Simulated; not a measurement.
# PdF6Cs2, a composed functional: a self-consistent calculation at fixed positions

Program: an electronic-structure code (development build), plane waves with its own PAW datasets. The cell is a known structure type with other elements put in, then strained and with its atoms displaced. It was generated, and needn't be a real material.

## Input

Lengths are in Å, energies in eV and positions fractional. Keys for the starting density, mixing and convergence are left out.

```yaml
crystal:
  lattice:
    - [-0.046201, 4.395983, 4.393723]
    - [4.327548, -0.04253, 4.390052]
    - [4.318618, 4.383382, -0.0336]
  atoms:
    - { symbol: Pd, position: [0.022959, 0.990534, 0.972133] }
    - { symbol: F, position: [0.782628, 0.206738, 0.213691] }
    - { symbol: F, position: [0.220159, 0.805829, 0.183056] }
    - { symbol: F, position: [0.206387, 0.781676, 0.815929] }
    - { symbol: F, position: [0.838747, 0.192222, 0.77537] }
    - { symbol: F, position: [0.200442, 0.176754, 0.82743] }
    - { symbol: F, position: [0.785251, 0.780285, 0.226175] }
    - { symbol: Cs, position: [0.258851, 0.23903, 0.237883] }
    - { symbol: Cs, position: [0.72489, 0.768375, 0.744267] }
kpoints:
  mp_grid: { grid: [4, 4, 4], shift: [0.5, 0.0, 0.0] }
magnetization:
  spin_polarized: false
scf:
  occupations: { method: fermi_dirac }
  lower_state_search: "off"
hamiltonian:
  pseudopotentials: { kind: paw }
  xc: { exchange: r2scan, correlation: pbesol }
basis:
  ecutwfc: 500
```

## Result

- Free energy: -23252.7546 eV per cell, -2583.6394 eV per atom (its zero depends on the PAW datasets)
- Energy extrapolated to zero smearing: -23252.7546 eV per cell
- Valence electrons: 78
- k-points at the start of the run: 32
- Spin: not polarised

Electrons near each atom are the smooth valence density's integral over a sphere (radii in Å: Pd 1.40, F 0.96, Cs 1.40). The spheres may overlap, only waves up to 11 Å⁻¹ are summed, and the values aren't ionic charges.

| Atom | Electrons |
|---|---|
| Pd 1 | 20.85 |
| F 2 | 6.75 |
| F 3 | 6.84 |
| F 4 | 7.07 |
| F 5 | 6.94 |
| F 6 | 7.03 |
| F 7 | 6.75 |
| Cs 8 | 6.71 |
| Cs 9 | 6.71 |

Long-wave Fourier components of the smooth valence density, as its integral over the cell times exp(-iG·r), in electrons:

| h k l | d, Å | Re | Im |
|---|---|---|---|
| 1 0 0 | 5.091 | 24.6 | -2.60 |
| 0 1 0 | 5.085 | 27.6 | 1.58 |
| 0 0 1 | 5.071 | 26.6 | 1.72 |
| 1 1 1 | 5.020 | 26.1 | 1.03 |
| 1 0 1 | 4.411 | 19.0 | -2.42 |
| 1 1 0 | 4.409 | 18.4 | -4.70 |
| 0 1 1 | 4.346 | 17.8 | 4.80 |
| 0 1 -1 | 3.129 | 11.6 | -1.97 |
| 1 -1 0 | 3.115 | 10.6 | -1.26 |
| 1 0 -1 | 3.108 | 9.36 | -10.3 |
| 2 1 1 | 3.107 | 10.9 | 1.86 |
| 1 2 1 | 3.082 | 10.2 | 0.14 |
| 1 1 2 | 3.076 | 10.2 | 2.40 |
| 1 -1 1 | 2.668 | 5.92 | -1.00 |

This state isn't known to be the ground state.
